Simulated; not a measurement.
# TiLi2O2, r2SCANh: a self-consistent calculation at fixed positions

Program: an electronic-structure code (development build), plane waves with its own PAW datasets. The cell is a known structure type with other elements put in, at an estimated volume. It was generated, and needn't be a real material.

## Input

Lengths are in Å, energies in eV and positions fractional. Keys for the starting density, mixing and convergence are left out.

```yaml
crystal:
  lattice:
    - [0.0, 2.958183, 0.0]
    - [3.718859, 0.0, 0.0]
    - [1.859429, 1.479091, -4.650562]
  atoms:
    - { symbol: Ti, position: [0.0, 0.0, 0.0], spin: 1.0 }
    - { symbol: Li, position: [0.265, 0.265, 0.47] }
    - { symbol: Li, position: [0.735, 0.735, 0.53] }
    - { symbol: O, position: [0.643, 0.143, 0.714] }
    - { symbol: O, position: [0.357, 0.857, 0.286] }
kpoints:
  mp_grid: { grid: [6, 5, 4], shift: [0, 0, 0] }
magnetization:
  spin_polarized: true
scf:
  occupations: { method: fermi_dirac }
hamiltonian:
  pseudopotentials: { kind: paw }
  xc: r2scanh
basis:
  ecutwfc: 500
```

## Result

- Free energy: -4056.4839 eV per cell, -811.2968 eV per atom (its zero depends on the PAW datasets)
- Energy extrapolated to zero smearing: -4056.4746 eV per cell
- Valence electrons: 30
- k-points at the start of the run: 62
- Spin: collinear
- Total spin moment of the cell: about 0.8 μB

Electrons near each atom are the smooth valence density's integral over a sphere (radii in Å: Ti 1.40, Li 1.40, O 0.95). The spheres may overlap, only waves up to 11 Å⁻¹ are summed, and the values aren't ionic charges. The spin moments are the program's own, from other spheres that don't overlap.

| Atom | Electrons | Spin moment, μB |
|---|---|---|
| Ti 1 | 11.47 | 0.52 |
| Li 2 | 4.03 | 0.00 |
| Li 3 | 4.03 | 0.00 |
| O 4 | 5.83 | 0.01 |
| O 5 | 5.83 | 0.01 |

Long-wave Fourier components of the smooth valence density, as its integral over the cell times exp(-iG·r), in electrons:

| h k l | d, Å | Re | Im |
|---|---|---|---|
| 0 0 1 | 4.651 | 2.42 | 0.00 |
| 0 1 0 | 3.453 | 13.6 | 0.00 |
| 0 1 1 | 3.453 | 13.6 | 0.00 |
| 1 0 0 | 2.819 | 1.24 | 0.00 |
| 1 0 1 | 2.819 | 1.24 | 0.00 |
| 0 1 2 | 2.381 | -0.09 | 0.00 |
| 0 1 -1 | 2.381 | -0.09 | 0.00 |
| 0 0 2 | 2.325 | 2.20 | 0.00 |
| 1 1 1 | 2.315 | 1.66 | 0.00 |
| 1 -1 0 | 2.315 | 1.66 | 0.00 |
| 1 0 2 | 2.140 | 12.3 | 0.00 |
| 1 0 -1 | 2.140 | 12.3 | 0.00 |
| 1 1 0 | 2.072 | 3.48 | 0.00 |
| 1 1 2 | 2.072 | 3.48 | 0.00 |

This state isn't known to be the ground state. A hybrid can settle in a wrong state on a partly filled d or f shell, so these values are doubtful.
